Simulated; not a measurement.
# O8CsSrFe4, PBE: a self-consistent calculation at fixed positions

Program: an electronic-structure code (development build), plane waves with its own PAW datasets. The cell is a known structure type with other elements put in, then strained and with its atoms displaced. It was generated, and needn't be a real material.

## Input

Lengths are in Å, energies in eV and positions fractional. Keys for the starting density, mixing and convergence are left out.

```yaml
crystal:
  lattice:
    - [5.435821, 0.03532, -0.009699]
    - [-2.687323, 4.822879, -0.000666]
    - [-0.014458, -0.009493, 8.144636]
  atoms:
    - { symbol: O, position: [0.312843, 0.644011, 0.98941] }
    - { symbol: O, position: [0.669875, 0.354951, 0.001435] }
    - { symbol: Cs, position: [0.989457, 0.983377, 0.008253] }
    - { symbol: O, position: [0.366227, 0.992334, 0.28439] }
    - { symbol: O, position: [0.006956, 0.340494, 0.296879] }
    - { symbol: O, position: [0.66907, 0.646574, 0.285253] }
    - { symbol: O, position: [0.020099, 0.665596, 0.718018] }
    - { symbol: O, position: [0.638398, 0.985081, 0.700569] }
    - { symbol: O, position: [0.33602, 0.352317, 0.702675] }
    - { symbol: Sr, position: [0.014763, 0.00594, 0.513052] }
    - { symbol: Fe, position: [0.3429, 0.682016, 0.202107] }
    - { symbol: Fe, position: [0.358031, 0.68483, 0.774375] }
    - { symbol: Fe, position: [0.651919, 0.309872, 0.784587] }
    - { symbol: Fe, position: [0.65573, 0.349707, 0.233234] }
kpoints:
  mp_grid: { grid: [4, 4, 3], shift: [0.0, 0.5, 0.0] }
magnetization:
  spin_polarized: false
scf:
  occupations: { method: fermi_dirac, width: 0.0425 }
  lower_state_search: "off"
hamiltonian:
  pseudopotentials: { kind: paw }
  xc: pbe
basis:
  ecutwfc: 420
```

## Result

- Free energy: -31674.1173 eV per cell, -2262.4369 eV per atom (its zero depends on the PAW datasets)
- Energy extrapolated to zero smearing: -31674.0729 eV per cell
- Valence electrons: 131
- k-points at the start of the run: 24
- Spin: not polarised

Electrons near each atom are the smooth valence density's integral over a sphere (radii in Å: O 0.95, Cs 1.40, Sr 1.40, Fe 1.40). The spheres may overlap, only waves up to 11 Å⁻¹ are summed, and the values aren't ionic charges.

| Atom | Electrons |
|---|---|
| O 1 | 5.69 |
| O 2 | 5.61 |
| Cs 3 | 6.75 |
| O 4 | 5.65 |
| O 5 | 5.53 |
| O 6 | 5.70 |
| O 7 | 5.58 |
| O 8 | 5.69 |
| O 9 | 5.61 |
| Sr 10 | 8.03 |
| Fe 11 | 16.56 |
| Fe 12 | 17.09 |
| Fe 13 | 16.23 |
| Fe 14 | 16.81 |

Long-wave Fourier components of the smooth valence density, as its integral over the cell times exp(-iG·r), in electrons:

| h k l | d, Å | Re | Im |
|---|---|---|---|
| 0 0 1 | 8.145 | 13.3 | 0.76 |
| 0 1 0 | 4.840 | -19.6 | 2.30 |
| 1 0 0 | 4.766 | -25.3 | -0.83 |
| 1 -1 0 | 4.714 | -20.1 | -0.67 |
| 0 1 -1 | 4.165 | -11.5 | -0.25 |
| 0 1 1 | 4.157 | -11.9 | 5.89 |
| 1 0 -1 | 4.121 | -13.0 | 0.52 |
| 1 0 1 | 4.106 | -9.07 | -1.54 |
| 1 -1 -1 | 4.083 | -7.30 | 1.91 |
| 1 -1 1 | 4.076 | -13.5 | -1.37 |
| 0 0 2 | 4.072 | -53.1 | -2.29 |
| 0 1 -2 | 3.120 | 17.2 | 0.34 |
| 0 1 2 | 3.113 | 27.2 | -2.29 |
| 1 0 -2 | 3.102 | 34.2 | -1.41 |

This state isn't known to be the ground state.
